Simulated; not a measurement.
# SrBi2S6, Hartree-Fock: a self-consistent calculation at fixed positions

Program: an electronic-structure code (development build), plane waves with its own PAW datasets. The cell is a known structure type with other elements put in, at an estimated volume. It was generated, and needn't be a real material.

## Input

Lengths are in Å, energies in eV and positions fractional. Keys for the starting density, mixing and convergence are left out.

```yaml
crystal:
  lattice:
    - [3.272431, 5.668016, 0.0]
    - [-3.272431, 5.668016, 0.0]
    - [0.0, 0.0, 6.307902]
  atoms:
    - { symbol: Sr, position: [0.0, 0.0, 0.0] }
    - { symbol: Bi, position: [0.33333, 0.33334, 0.5] }
    - { symbol: Bi, position: [0.66667, 0.66666, 0.5] }
    - { symbol: S, position: [0.6278, 0.3722, 0.2764] }
    - { symbol: S, position: [0.0, 0.6278, 0.2764] }
    - { symbol: S, position: [0.3722, 0.0, 0.2764] }
    - { symbol: S, position: [0.0, 0.3722, 0.7236] }
    - { symbol: S, position: [0.3722, 0.6278, 0.7236] }
    - { symbol: S, position: [0.6278, 0.0, 0.7236] }
kpoints:
  mp_grid: { grid: [2, 2, 2], shift: [0, 0, 0] }
magnetization:
  spin_polarized: false
scf:
  occupations: { method: gaussian, width: 0.0466 }
hamiltonian:
  pseudopotentials: { kind: paw }
  xc: hf
basis:
  ecutwfc: 420
```

## Result

The hybrid ran on the mesh above. Its free energy and density were then corrected to a 3×3×3 mesh, by adding the change that a PBE run showed between the two meshes.

- Free energy: -33352.0091 eV per cell, -3705.7788 eV per atom (its zero depends on the PAW datasets)
- Valence electrons: 76
- k-points at the start of the run: 4
- Spin: not polarised

Electrons near each atom are the smooth valence density's integral over a sphere (radii in Å: Sr 1.40, Bi 1.40, S 1.32). The spheres may overlap, only waves up to 11 Å⁻¹ are summed, and the values aren't ionic charges.

| Atom | Electrons |
|---|---|
| Sr 1 | 7.94 |
| Bi 2 | 12.82 |
| Bi 3 | 12.82 |
| S 4 | 5.45 |
| S 5 | 5.45 |
| S 6 | 5.45 |
| S 7 | 5.45 |
| S 8 | 5.45 |
| S 9 | 5.45 |

Long-wave Fourier components of the smooth valence density, as its integral over the cell times exp(-iG·r), in electrons:

| h k l | d, Å | Re | Im |
|---|---|---|---|
| 0 0 1 | 6.308 | -22.0 | 0.00 |
| 0 1 0 | 5.668 | -8.14 | 0.00 |
| 1 1 0 | 5.668 | -8.14 | 0.00 |
| 1 0 0 | 5.668 | -8.14 | 0.00 |
| 0 1 1 | 4.216 | 16.9 | 0.00 |
| 0 1 -1 | 4.216 | 16.9 | 0.00 |
| 1 0 1 | 4.216 | 16.9 | 0.00 |
| 1 0 -1 | 4.216 | 16.9 | 0.00 |
| 1 1 1 | 4.216 | 16.9 | 0.00 |
| 1 1 -1 | 4.216 | 16.9 | 0.00 |
| 1 2 0 | 3.272 | 13.2 | 0.00 |
| 1 -1 0 | 3.272 | 13.2 | 0.00 |
| 2 1 0 | 3.272 | 13.2 | 0.00 |
| 0 0 2 | 3.154 | 5.10 | 0.00 |

This state isn't known to be the ground state.
